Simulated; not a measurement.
# H8Na2Ga2, a composed functional: a self-consistent calculation at fixed positions

Program: an electronic-structure code (development build), plane waves with its own PAW datasets. The cell is a slab in vacuum. It was generated, and needn't be a real material.

## Input

Lengths are in Å, energies in eV and positions fractional. Keys for the starting density, mixing and convergence are left out.

```yaml
crystal:
  lattice:
    - [8.238217, 0.0, 0.0]
    - [2.362484, -5.7756, 0.0]
    - [0.0, 0.0, 11.722026]
  atoms:
    - { symbol: H, position: [0.817616, 0.948561, 0.072549] }
    - { symbol: H, position: [0.235172, 0.21822, 0.022507] }
    - { symbol: H, position: [0.419378, 0.122301, 0.213005] }
    - { symbol: H, position: [0.862946, 0.432774, 0.157994] }
    - { symbol: H, position: [0.605796, 0.357374, 0.022912] }
    - { symbol: H, position: [0.1972, 0.946957, 0.155367] }
    - { symbol: H, position: [0.460568, 0.797951, 0.061891] }
    - { symbol: H, position: [0.075778, 0.634318, 0.193881] }
    - { symbol: Na, position: [0.929526, 0.039341, 0.239186] }
    - { symbol: Na, position: [0.350432, 0.548303, 0.099737] }
    - { symbol: Ga, position: [0.926698, 0.527391, 0.245377] }
    - { symbol: Ga, position: [0.332381, 0.000782, 0.129726] }
kpoints:
  mp_grid: { grid: [3, 3, 1], shift: [0.5, 0.0, 0.0] }
magnetization:
  spin_polarized: false
scf:
  occupations: { method: fermi_dirac }
  lower_state_search: "off"
hamiltonian:
  pseudopotentials: { kind: paw }
  xc: { exchange: { rpw86: 0.15, rpbe: 0.85 }, correlation: pbe }
basis:
  ecutwfc: 420
```

## Result

- Free energy: -10685.7144 eV per cell, -890.4762 eV per atom (its zero depends on the PAW datasets)
- Energy extrapolated to zero smearing: -10685.6171 eV per cell
- Valence electrons: 52
- k-points at the start of the run: 5
- Spin: not polarised

Electrons near each atom are the smooth valence density's integral over a sphere (radii in Å: H 0.66, Na 1.40, Ga 1.40). The spheres may overlap, only waves up to 11 Å⁻¹ are summed, and the values aren't ionic charges.

| Atom | Electrons |
|---|---|
| H 1 | 0.49 |
| H 2 | 0.61 |
| H 3 | 0.68 |
| H 4 | 0.78 |
| H 5 | 0.50 |
| H 6 | 0.86 |
| H 7 | 0.71 |
| H 8 | 0.64 |
| Na 9 | 8.17 |
| Na 10 | 8.22 |
| Ga 11 | 12.13 |
| Ga 12 | 12.82 |

Long-wave Fourier components of the smooth valence density, as the integral over the cell of the density times exp(-iG·r), in electrons:

| h k l | d, Å | Re | Im |
|---|---|---|---|
| 0 0 1 | 11.722 | 22.3 | -39.9 |
| 1 0 0 | 7.625 | 7.08 | -9.10 |
| 1 0 1 | 6.392 | -11.1 | -23.2 |
| 1 0 -1 | 6.392 | -4.15 | -0.80 |
| 0 0 2 | 5.861 | -16.6 | -25.7 |
| 0 1 0 | 5.776 | 1.25 | 1.77 |
| 1 1 0 | 5.775 | -3.59 | -7.56 |
| 0 1 1 | 5.181 | 4.26 | 0.32 |
| 0 1 -1 | 5.181 | 1.15 | 2.05 |
| 1 1 1 | 5.180 | -4.81 | 0.87 |
| 1 1 -1 | 5.180 | 7.67 | -7.95 |
| 1 0 2 | 4.647 | -33.6 | -0.80 |
| 1 0 -2 | 4.647 | -3.99 | -16.2 |
| 0 1 2 | 4.114 | 2.86 | -4.94 |

This state isn't known to be the ground state.
